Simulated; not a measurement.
# CeFe5, PBE: a self-consistent calculation at fixed positions

Program: an electronic-structure code (development build), plane waves with its own PAW datasets. The cell is a known structure type with other elements put in, at an estimated volume. It was generated, and needn't be a real material.

## Input

Lengths are in Å, energies in eV and positions fractional. Keys for the starting density, mixing and convergence are left out.

```yaml
crystal:
  lattice:
    - [4.960879, 0.0, 0.0]
    - [-2.480439, 4.296251, 0.0]
    - [0.0, 0.0, 4.150735]
  atoms:
    - { symbol: Ce, position: [0.0, 0.0, 0.0] }
    - { symbol: Fe, position: [0.3333, 0.6667, 0.0] }
    - { symbol: Fe, position: [0.6666, 0.3333, 0.0] }
    - { symbol: Fe, position: [0.5, 0.0, 0.5] }
    - { symbol: Fe, position: [0.5, 0.5, 0.5] }
    - { symbol: Fe, position: [0.0, 0.5, 0.5] }
kpoints:
  mp_grid: { grid: [4, 4, 4], shift: [0.0, 0.0, 0.5] }
magnetization:
  spin_polarized: false
scf:
  occupations: { method: fermi_dirac }
  lower_state_search: "off"
hamiltonian:
  pseudopotentials: { kind: paw }
  xc: pbe
basis:
  ecutwfc: 420
```

## Result

- Free energy: -28976.6948 eV per cell, -4829.4491 eV per atom (its zero depends on the PAW datasets)
- Energy extrapolated to zero smearing: -28976.4024 eV per cell
- Valence electrons: 92
- k-points at the start of the run: 14
- Spin: not polarised

Electrons near each atom are the smooth valence density's integral over a sphere (radii in Å: Ce 1.40, Fe 1.40). The spheres may overlap, only waves up to 11 Å⁻¹ are summed, and the values aren't ionic charges.

| Atom | Electrons |
|---|---|
| Ce 1 | 9.43 |
| Fe 2 | 15.88 |
| Fe 3 | 15.88 |
| Fe 4 | 15.92 |
| Fe 5 | 15.91 |
| Fe 6 | 15.91 |

Long-wave Fourier components of the smooth valence density, as its integral over the cell times exp(-iG·r), in electrons:

| h k l | d, Å | Re | Im |
|---|---|---|---|
| 0 1 0 | 4.296 | -19.6 | 0.00 |
| 1 0 0 | 4.296 | -19.6 | 0.00 |
| 1 -1 0 | 4.296 | -19.6 | 0.00 |
| 0 0 1 | 4.151 | -6.20 | 0.00 |
| 0 1 1 | 2.985 | 4.50 | 0.00 |
| 0 1 -1 | 2.985 | 4.50 | 0.00 |
| 1 0 1 | 2.985 | 4.49 | 0.00 |
| 1 0 -1 | 2.985 | 4.49 | 0.00 |
| 1 -1 1 | 2.985 | 4.49 | 0.00 |
| 1 -1 -1 | 2.985 | 4.49 | 0.00 |
| 1 1 0 | 2.480 | 13.0 | 0.01 |
| 1 -2 0 | 2.480 | 13.0 | 0.01 |
| 2 -1 0 | 2.480 | 13.0 | 0.01 |
| 0 2 0 | 2.148 | 19.8 | 0.00 |

This state isn't known to be the ground state.
